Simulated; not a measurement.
# F4Mn2, PBEsol with spin-orbit coupling: a self-consistent calculation at fixed positions

Program: an electronic-structure code (development build), plane waves with its own PAW datasets. The cell is strained, with displaced atoms. It was generated, and needn't be a real material.

## Input

Lengths are in Å, energies in eV and positions fractional. Keys for the starting density, mixing and convergence are left out.

```yaml
crystal:
  lattice:
    - [4.800752, 0.020081, -0.03826]
    - [0.020081, 4.852194, -0.000641]
    - [-0.026062, -0.000436, 3.333054]
  atoms:
    - { symbol: F, position: [0.318481, 0.285257, 0.99388] }
    - { symbol: F, position: [0.196519, 0.815169, 0.504601] }
    - { symbol: F, position: [0.683444, 0.668646, 0.029771] }
    - { symbol: F, position: [0.776342, 0.18855, 0.465812] }
    - { symbol: Mn, position: [0.015272, 0.005791, 0.010164], spin: 4.5, spin_axis: [-0.00782, -0.00013, 0.99997] }
    - { symbol: Mn, position: [0.488431, 0.485041, 0.542396], spin: -4.5, spin_axis: [-0.00782, -0.00013, 0.99997] }
kpoints:
  mp_grid: { grid: [4, 4, 5], shift: [0.0, 0.0, 0.5] }
magnetization:
  noncollinear: true
  spin_orbit: true
scf:
  occupations: { method: fermi_dirac }
hamiltonian:
  pseudopotentials: { kind: paw_fr }
  xc: pbesol
basis:
  ecutwfc: 420
```

## Result

- Free energy: -10941.5648 eV per cell, -1823.5941 eV per atom (its zero depends on the PAW datasets)
- Energy extrapolated to zero smearing: -10941.5647 eV per cell
- Valence electrons: 58
- k-points at the start of the run: 80
- Spin: spinor wavefunctions
- Total spin moment of the cell: about (0.0, 0.0, 0.0) μB

Electrons near each atom are the smooth valence density's integral over a sphere (radii in Å: F 0.96, Mn 1.40). The spheres may overlap, only waves up to 11 Å⁻¹ are summed, and the values aren't ionic charges. The spin moments are the program's own, under a smooth weight round each atom that overlaps its neighbours', so an atom can show some of a neighbour's spin and they needn't add up to the total.

| Atom | Electrons | Spin moment (x, y, z), μB |
|---|---|---|
| F 1 | 6.75 | 0.00, 0.00, -0.11 |
| F 2 | 6.72 | 0.00, 0.00, 0.18 |
| F 3 | 6.70 | 0.00, 0.00, -0.23 |
| F 4 | 6.71 | 0.00, 0.00, 0.01 |
| Mn 5 | 14.13 | -0.04, 0.00, 4.23 |
| Mn 6 | 14.32 | 0.04, 0.00, -4.22 |

Long-wave Fourier components of the smooth valence density, as its integral over the cell times exp(-iG·r), in electrons:

| h k l | d, Å | Re | Im |
|---|---|---|---|
| 0 1 0 | 4.852 | 0.47 | -2.34 |
| 1 0 0 | 4.800 | -2.17 | -1.75 |
| 1 1 0 | 3.427 | 25.2 | 0.06 |
| 1 -1 0 | 3.398 | 24.2 | -3.53 |
| 0 0 1 | 3.333 | 0.38 | 0.25 |
| 1 0 -1 | 2.758 | 9.92 | 2.62 |
| 0 1 -1 | 2.747 | 11.4 | 2.98 |
| 0 1 1 | 2.747 | 11.6 | -3.26 |
| 1 0 1 | 2.718 | 14.7 | -3.41 |
| 0 2 0 | 2.426 | 4.42 | -0.83 |
| 1 1 -1 | 2.403 | -14.4 | -5.45 |
| 2 0 0 | 2.400 | 3.25 | -1.74 |
| 1 -1 -1 | 2.393 | 16.4 | -2.82 |
| 1 1 1 | 2.376 | -16.4 | -2.84 |

This state isn't known to be the ground state.
